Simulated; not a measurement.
# AuC6O6, r2SCAN: a self-consistent calculation at fixed positions

Program: an electronic-structure code (development build), plane waves with its own PAW datasets. The system is an isolated atom, molecule or cluster in a periodic box.

## Input

Lengths are in Å, energies in eV and positions fractional. Keys for the starting density, mixing and convergence are left out.

```yaml
crystal:
  lattice:
    - [14.188663, 0.0, 0.0]
    - [0.0, 13.905923, 0.0]
    - [0.0, 0.0, 14.345661]
  atoms:
    - { symbol: Au, position: [0.498382513, 0.506231583, 0.507271143] }
    - { symbol: C, position: [0.37283322, 0.585980616, 0.534788811] }
    - { symbol: O, position: [0.310844149, 0.633654074, 0.549150696] }
    - { symbol: C, position: [0.431041511, 0.457350113, 0.377729162] }
    - { symbol: O, position: [0.397661644, 0.419884443, 0.30744229] }
    - { symbol: C, position: [0.615943169, 0.424349102, 0.468097502] }
    - { symbol: O, position: [0.689155851, 0.383854815, 0.454746918] }
    - { symbol: C, position: [0.556585044, 0.555654256, 0.619589434] }
    - { symbol: O, position: [0.59349922, 0.573884568, 0.69255771] }
    - { symbol: C, position: [0.438992492, 0.382283199, 0.581203862] }
    - { symbol: O, position: [0.409807541, 0.31716434, 0.614837757] }
    - { symbol: C, position: [0.550949839, 0.617183814, 0.428890377] }
    - { symbol: O, position: [0.592517901, 0.68283566, 0.388356828] }
kpoints:
  mp_grid: { grid: [1, 1, 1], shift: [0.0, 0.0, 0.0] }
magnetization:
  spin_polarized: true
scf:
  occupations: { method: fermi_dirac }
hamiltonian:
  pseudopotentials: { kind: paw }
  xc: r2scan
basis:
  ecutwfc: 500
```

## Result

- Free energy: -18065.6813 eV per cell, -1389.6678 eV per atom (its zero depends on the PAW datasets)
- Energy extrapolated to zero smearing: -18065.5982 eV per cell
- Valence electrons: 79
- k-points at the start of the run: 1
- Spin: collinear
- Total spin moment of the cell: about 0.9 μB

Electrons near each atom are the smooth valence density's integral over a sphere (radii in Å: Au 1.40, C 1.06, O 0.95). The spheres may overlap, only waves up to 11 Å⁻¹ are summed, and the values aren't ionic charges. The spin moments are the program's own, from other spheres that don't overlap.

| Atom | Electrons | Spin moment, μB |
|---|---|---|
| Au 1 | 18.55 | 0.01 |
| C 2 | 4.95 | 0.01 |
| O 3 | 6.03 | 0.00 |
| C 4 | 4.39 | 0.04 |
| O 5 | 5.83 | 0.03 |
| C 6 | 4.57 | 0.04 |
| O 7 | 5.89 | 0.02 |
| C 8 | 4.69 | 0.05 |
| O 9 | 5.89 | 0.03 |
| C 10 | 5.00 | 0.01 |
| O 11 | 6.05 | 0.00 |
| C 12 | 4.44 | 0.05 |
| O 13 | 5.83 | 0.03 |

Long-wave Fourier components of the smooth valence density, as its integral over the cell times exp(-iG·r), in electrons:

| h k l | d, Å | Re | Im |
|---|---|---|---|
| 0 0 1 | 14.346 | -62.9 | 1.16 |
| 1 0 0 | 14.189 | -62.5 | -0.97 |
| 0 1 0 | 13.906 | -61.9 | 1.53 |
| 1 0 1 | 10.088 | 50.7 | -0.68 |
| 1 0 -1 | 10.088 | 48.2 | 1.81 |
| 0 1 1 | 9.985 | 48.9 | -2.53 |
| 0 1 -1 | 9.985 | 50.2 | -0.71 |
| 1 1 0 | 9.931 | 48.6 | -0.84 |
| 1 -1 0 | 9.931 | 51.4 | 1.61 |
| 1 1 1 | 8.166 | -41.2 | 2.64 |
| 1 1 -1 | 8.166 | -42.9 | -0.33 |
| 1 -1 1 | 8.166 | -35.2 | -0.69 |
| 1 -1 -1 | 8.166 | -40.5 | -2.06 |
| 0 0 2 | 7.173 | 30.5 | -2.02 |

This state isn't known to be the ground state.
